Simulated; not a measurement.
# H3NiCa, B3LYP: a self-consistent calculation at fixed positions

Program: an electronic-structure code (development build), plane waves with its own PAW datasets. The cell is a known structure type with other elements put in, at an estimated volume. It was generated, and needn't be a real material.

## Input

Lengths are in Å, energies in eV and positions fractional. Keys for the starting density, mixing and convergence are left out.

```yaml
crystal:
  lattice:
    - [3.750382, 0.0, 0.0]
    - [0.0, 3.750382, 0.0]
    - [0.0, 0.0, 3.750382]
  atoms:
    - { symbol: H, position: [0.5, 0.5, 0.0] }
    - { symbol: H, position: [0.0, 0.5, 0.5] }
    - { symbol: H, position: [0.5, 0.0, 0.5] }
    - { symbol: Ni, position: [0.5, 0.5, 0.5], spin: 2.0 }
    - { symbol: Ca, position: [0.0, 0.0, 0.0] }
kpoints:
  mp_grid: { grid: [5, 5, 5], shift: [0, 0, 0] }
magnetization:
  spin_polarized: true
scf:
  occupations: { method: fermi_dirac }
hamiltonian:
  pseudopotentials: { kind: paw }
  xc: b3lyp
basis:
  ecutwfc: 420
```

## Result

- Free energy: -7718.5136 eV per cell, -1543.7027 eV per atom (its zero depends on the PAW datasets)
- Energy extrapolated to zero smearing: -7718.5086 eV per cell
- Valence electrons: 31
- k-points at the start of the run: 10
- Spin: collinear
- Total spin moment of the cell: about 0.7 μB

Electrons near each atom are the smooth valence density's integral over a sphere (radii in Å: H 0.66, Ni 1.38, Ca 1.40). The spheres may overlap, only waves up to 11 Å⁻¹ are summed, and the values aren't ionic charges. The spin moments are the program's own, from other spheres that don't overlap.

| Atom | Electrons | Spin moment, μB |
|---|---|---|
| H 1 | 0.65 | 0.02 |
| H 2 | 0.65 | 0.02 |
| H 3 | 0.65 | 0.02 |
| Ni 4 | 17.67 | 0.56 |
| Ca 5 | 8.34 | 0.03 |

Long-wave Fourier components of the smooth valence density, as its integral over the cell times exp(-iG·r), in electrons:

| h k l | d, Å | Re | Im |
|---|---|---|---|
| 0 0 1 | 3.750 | -9.25 | 0.00 |
| 0 1 0 | 3.750 | -9.25 | 0.00 |
| 1 0 0 | 3.750 | -9.25 | 0.00 |
| 0 1 1 | 2.652 | 17.2 | 0.00 |
| 0 1 -1 | 2.652 | 17.2 | 0.00 |
| 1 0 1 | 2.652 | 17.2 | 0.00 |
| 1 0 -1 | 2.652 | 17.2 | 0.00 |
| 1 1 0 | 2.652 | 17.2 | 0.00 |
| 1 -1 0 | 2.652 | 17.2 | 0.00 |
| 1 1 1 | 2.165 | -5.63 | 0.00 |
| 1 1 -1 | 2.165 | -5.63 | 0.00 |
| 1 -1 1 | 2.165 | -5.63 | 0.00 |
| 1 -1 -1 | 2.165 | -5.63 | 0.00 |
| 0 0 2 | 1.875 | 14.4 | 0.00 |

This state isn't known to be the ground state.
